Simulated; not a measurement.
# Li2Cu2Hf2S6, a composed functional: a self-consistent calculation at fixed positions

Program: an electronic-structure code (development build), plane waves with its own PAW datasets. The cell is a known structure type with other elements put in, then strained and with its atoms displaced. It was generated, and needn't be a real material.

## Input

Lengths are in Å, energies in eV and positions fractional. Keys for the starting density, mixing and convergence are left out.

```yaml
crystal:
  lattice:
    - [3.368466, -0.004112, -0.009367]
    - [1.691983, -6.363722, -0.00995]
    - [0.02461, -0.007342, -8.850412]
  atoms:
    - { symbol: Li, position: [0.739981, 0.510163, 0.754893] }
    - { symbol: Li, position: [0.256196, 0.490997, 0.250659] }
    - { symbol: Cu, position: [0.453371, 0.072801, 0.751532] }
    - { symbol: Cu, position: [0.525539, 0.928389, 0.249083] }
    - { symbol: Hf, position: [0.000169, 0.998889, 0.00019] }
    - { symbol: Hf, position: [0.000439, 0.000719, 0.497858] }
    - { symbol: S, position: [0.085657, 0.869246, 0.746433] }
    - { symbol: S, position: [0.938472, 0.124098, 0.248799] }
    - { symbol: S, position: [0.361675, 0.247425, 0.951976] }
    - { symbol: S, position: [0.626876, 0.75674, 0.449577] }
    - { symbol: S, position: [0.625232, 0.750453, 0.047189] }
    - { symbol: S, position: [0.375761, 0.24065, 0.545338] }
kpoints:
  mp_grid: { grid: [6, 3, 2], shift: [0.5, 0.5, 0.5] }
magnetization:
  spin_polarized: false
scf:
  occupations: { method: fermi_dirac }
  lower_state_search: "off"
hamiltonian:
  pseudopotentials: { kind: paw }
  xc:
    exchange: { pbe: { weight: 1.0, kappa: 0.81, mu: 0.2759 } }
    correlation: { pbe: { weight: 1.0, beta: 0.0558 } }
basis:
  ecutwfc: 420
```

## Result

- Free energy: -50815.6091 eV per cell, -4234.6341 eV per atom (its zero depends on the PAW datasets)
- Energy extrapolated to zero smearing: -50815.6082 eV per cell
- Valence electrons: 132
- k-points at the start of the run: 18
- Spin: not polarised

Electrons near each atom are the smooth valence density's integral over a sphere (radii in Å: Li 1.40, Cu 1.40, Hf 1.40, S 1.32). The spheres may overlap, only waves up to 11 Å⁻¹ are summed, and the values aren't ionic charges.

| Atom | Electrons |
|---|---|
| Li 1 | 2.34 |
| Li 2 | 2.33 |
| Cu 3 | 19.83 |
| Cu 4 | 19.91 |
| Hf 5 | 24.76 |
| Hf 6 | 24.85 |
| S 7 | 6.00 |
| S 8 | 6.07 |
| S 9 | 5.83 |
| S 10 | 5.87 |
| S 11 | 5.81 |
| S 12 | 5.86 |

Long-wave Fourier components of the smooth valence density, as its integral over the cell times exp(-iG·r), in electrons:

| h k l | d, Å | Re | Im |
|---|---|---|---|
| 0 0 1 | 8.850 | 0.27 | -0.50 |
| 0 1 0 | 6.362 | 81.3 | 0.12 |
| 0 1 1 | 5.170 | 13.4 | -0.31 |
| 0 1 -1 | 5.162 | -13.8 | 0.66 |
| 0 0 2 | 4.425 | 10.4 | 0.82 |
| 0 1 2 | 3.635 | 10.3 | 0.23 |
| 0 1 -2 | 3.630 | 9.76 | -0.37 |
| 1 1 0 | 3.258 | 4.00 | -2.42 |
| 1 0 0 | 3.254 | 4.19 | -2.58 |
| 0 2 0 | 3.181 | 46.2 | -0.27 |
| 1 1 1 | 3.063 | -7.36 | -0.62 |
| 1 0 1 | 3.059 | 7.81 | -0.03 |
| 1 1 -1 | 3.052 | 6.82 | 0.47 |
| 1 0 -1 | 3.050 | -7.99 | -0.08 |

This state isn't known to be the ground state.
